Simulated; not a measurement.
# BSe2, a composed functional: a self-consistent calculation at fixed positions

Program: an electronic-structure code (development build), plane waves with its own PAW datasets. The cell is a known structure type with other elements put in, then strained and with its atoms displaced. It was generated, and needn't be a real material.

## Input

Lengths are in Å, energies in eV and positions fractional. Keys for the starting density, mixing and convergence are left out.

```yaml
crystal:
  lattice:
    - [3.765236, 0.033573, -0.016141]
    - [-1.853543, 3.205947, -0.004481]
    - [-0.025305, -0.022721, 6.103374]
  atoms:
    - { symbol: B, position: [0.095099, 0.074807, 0.970383] }
    - { symbol: Se, position: [0.245087, 0.613676, 0.221143] }
    - { symbol: Se, position: [0.620344, 0.422943, 0.70379] }
kpoints:
  mp_grid: { grid: [4, 4, 2], shift: [0, 0, 0] }
magnetization:
  spin_polarized: false
scf:
  occupations: { method: methfessel_paxton, width: 0.204 }
hamiltonian:
  pseudopotentials: { kind: paw }
  xc:
    exchange: hjs_pbesol
    correlation: pbesol
    exx: { coeff: 0.343, omega: 0.26 }
basis:
  ecutwfc: 420
```

## Result

The hybrid ran on the mesh above. Its free energy and density were then corrected to a 6×6×3 mesh, by adding the change that a PBEsol run showed between the two meshes.

- Free energy: -11037.1591 eV per cell, -3679.0530 eV per atom (its zero depends on the PAW datasets)
- Valence electrons: 35
- k-points at the start of the run: 20
- Spin: not polarised

Electrons near each atom are the smooth valence density's integral over a sphere (radii in Å: B 1.15, Se 1.40). The spheres may overlap, only waves up to 11 Å⁻¹ are summed, and the values aren't ionic charges.

| Atom | Electrons |
|---|---|
| B 1 | 2.01 |
| Se 2 | 14.69 |
| Se 3 | 14.63 |

Long-wave Fourier components of the smooth valence density, as its integral over the cell times exp(-iG·r), in electrons:

| h k l | d, Å | Re | Im |
|---|---|---|---|
| 0 0 1 | 6.103 | 0.80 | 0.06 |
| 1 0 0 | 3.276 | -6.84 | -4.30 |
| 1 -1 0 | 3.226 | -2.74 | -2.52 |
| 0 1 0 | 3.222 | -17.4 | 1.56 |
| 0 0 2 | 3.051 | -18.2 | -9.44 |
| 1 0 -1 | 2.900 | 20.2 | 2.92 |
| 1 0 1 | 2.873 | -14.0 | -12.1 |
| 0 1 -1 | 2.858 | -9.38 | 3.09 |
| 1 -1 -1 | 2.856 | -18.3 | -6.38 |
| 1 -1 1 | 2.848 | 15.7 | 14.4 |
| 0 1 1 | 2.841 | 13.5 | 1.26 |
| 1 0 -2 | 2.245 | 5.06 | -0.72 |
| 0 1 -2 | 2.224 | 12.9 | -8.72 |
| 1 0 2 | 2.221 | 5.56 | 6.20 |

This state isn't known to be the ground state.
